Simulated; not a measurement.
# F6CdPt, r2SCAN with spin-orbit coupling: a self-consistent calculation at fixed positions

Program: an electronic-structure code (development build), plane waves with its own PAW datasets. The cell is strained, with displaced atoms. It was generated, and needn't be a real material.

## Input

Lengths are in Å, energies in eV and positions fractional. Keys for the starting density, mixing and convergence are left out.

```yaml
crystal:
  lattice:
    - [5.01324, 0.006645, 0.003878]
    - [-2.500866, 4.353726, 0.000358]
    - [-2.501008, 1.451553, 4.766675]
  atoms:
    - { symbol: F, position: [0.26935, 0.120069, 0.813328] }
    - { symbol: F, position: [0.93272, 0.386791, 0.821371] }
    - { symbol: F, position: [0.634807, 0.753571, 0.787229] }
    - { symbol: F, position: [0.742757, 0.834652, 0.238748] }
    - { symbol: F, position: [0.069322, 0.623666, 0.23685] }
    - { symbol: F, position: [0.327315, 0.245102, 0.207787] }
    - { symbol: Cd, position: [0.492082, 0.501262, 0.484501] }
    - { symbol: Pt, position: [0.988827, 0.984449, 0.996368] }
kpoints:
  mp_grid: { grid: [4, 4, 4], shift: [0.5, 0.5, 0.5] }
magnetization:
  noncollinear: true
  spin_orbit: true
scf:
  occupations: { method: fermi_dirac, width: 0.0701 }
hamiltonian:
  pseudopotentials: { kind: paw_fr }
  xc: r2scan
basis:
  ecutwfc: 500
```

## Result

- Free energy: -25625.9631 eV per cell, -3203.2454 eV per atom (its zero depends on the PAW datasets)
- Energy extrapolated to zero smearing: -25625.9631 eV per cell
- Valence electrons: 80
- k-points at the start of the run: 32
- Spin: spinor wavefunctions, with every site's spin moment under 0.01 μB

Electrons near each atom are the smooth valence density's integral over a sphere (radii in Å: F 0.96, Cd 1.40, Pt 1.40). The spheres may overlap, only waves up to 11 Å⁻¹ are summed, and the values aren't ionic charges.

| Atom | Electrons |
|---|---|
| F 1 | 6.87 |
| F 2 | 6.77 |
| F 3 | 6.88 |
| F 4 | 6.88 |
| F 5 | 6.85 |
| F 6 | 6.87 |
| Cd 7 | 18.93 |
| Pt 8 | 18.73 |

Long-wave Fourier components of the smooth valence density, as the integral over the cell of the density times exp(-iG·r), in electrons:

| h k l | d, Å | Re | Im |
|---|---|---|---|
| 0 0 1 | 4.768 | 7.03 | -2.32 |
| 0 1 0 | 4.167 | -3.83 | 2.80 |
| 1 0 0 | 4.164 | 0.62 | -0.72 |
| 1 -1 -1 | 4.152 | 1.30 | 1.19 |
| 0 1 1 | 3.723 | 32.0 | 1.15 |
| 1 0 -1 | 3.714 | 31.0 | 0.54 |
| 1 -1 0 | 3.712 | 34.1 | -0.23 |
| 1 0 1 | 2.765 | 20.6 | -0.19 |
| 0 1 -1 | 2.763 | 17.8 | -4.00 |
| 1 -1 -2 | 2.759 | 17.4 | -0.43 |
| 1 1 0 | 2.516 | 0.61 | 0.28 |
| 1 -2 -1 | 2.510 | 11.3 | -4.51 |
| 2 -1 -1 | 2.507 | 9.90 | 0.19 |
| 0 1 2 | 2.393 | -1.10 | -4.28 |

This state isn't known to be the ground state.
